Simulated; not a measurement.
# CdNa4P2, PBE: a self-consistent calculation at fixed positions

Program: an electronic-structure code (development build), plane waves with its own PAW datasets. The cell is strained, with displaced atoms. It was generated, and needn't be a real material.

## Input

Lengths are in Å, energies in eV and positions fractional. Keys for the starting density, mixing and convergence are left out.

```yaml
crystal:
  lattice:
    - [2.962089, 4.708674, -0.132832]
    - [-2.842829, 4.639819, -0.085699]
    - [-2.957208, 1.32389, 8.749229]
  atoms:
    - { symbol: Cd, position: [0.016338, 0.013059, 0.028295] }
    - { symbol: Na, position: [0.456179, 0.139594, 0.209472] }
    - { symbol: Na, position: [0.633379, 0.759322, 0.822819] }
    - { symbol: P, position: [0.131571, 0.752901, 0.257548] }
    - { symbol: P, position: [0.859801, 0.161751, 0.762227] }
    - { symbol: Na, position: [0.205667, 0.616169, 0.610942] }
    - { symbol: Na, position: [0.75428, 0.444817, 0.402713] }
kpoints:
  mp_grid: { grid: [4, 4, 2], shift: [0.5, 0.0, 0.5] }
magnetization:
  spin_polarized: false
scf:
  occupations: { method: fermi_dirac }
  lower_state_search: "off"
hamiltonian:
  pseudopotentials: { kind: paw }
  xc: pbe
basis:
  ecutwfc: 420
```

## Result

- Free energy: -15712.0783 eV per cell, -2244.5826 eV per atom (its zero depends on the PAW datasets)
- Energy extrapolated to zero smearing: -15712.0763 eV per cell
- Valence electrons: 66
- k-points at the start of the run: 16
- Spin: not polarised

Electrons near each atom are the smooth valence density's integral over a sphere (radii in Å: Cd 1.40, Na 1.40, P 1.39). The spheres may overlap, only waves up to 11 Å⁻¹ are summed, and the values aren't ionic charges.

| Atom | Electrons |
|---|---|
| Cd 1 | 19.15 |
| Na 2 | 8.17 |
| Na 3 | 8.19 |
| P 4 | 4.70 |
| P 5 | 4.33 |
| Na 6 | 8.15 |
| Na 7 | 8.17 |

Long-wave Fourier components of the smooth valence density, as its integral over the cell times exp(-iG·r), in electrons:

| h k l | d, Å | Re | Im |
|---|---|---|---|
| 0 0 1 | 8.754 | 11.2 | -3.32 |
| 1 0 0 | 4.862 | 11.3 | 2.29 |
| 0 1 1 | 4.786 | 17.4 | -6.69 |
| 1 0 -1 | 4.719 | 14.2 | -0.62 |
| 1 1 0 | 4.634 | 15.9 | -2.03 |
| 0 1 0 | 4.588 | 10.8 | 3.39 |
| 0 0 2 | 4.377 | 1.20 | -2.86 |
| 1 1 1 | 4.337 | 9.15 | -3.96 |
| 1 0 1 | 3.899 | 6.86 | 0.71 |
| 0 1 2 | 3.895 | 3.57 | -9.31 |
| 1 1 -1 | 3.890 | 5.09 | -2.60 |
| 1 0 -2 | 3.686 | 39.2 | 5.16 |
| 0 1 -1 | 3.593 | 37.0 | 3.53 |
| 1 1 2 | 3.413 | 35.7 | -12.6 |

This state isn't known to be the ground state.
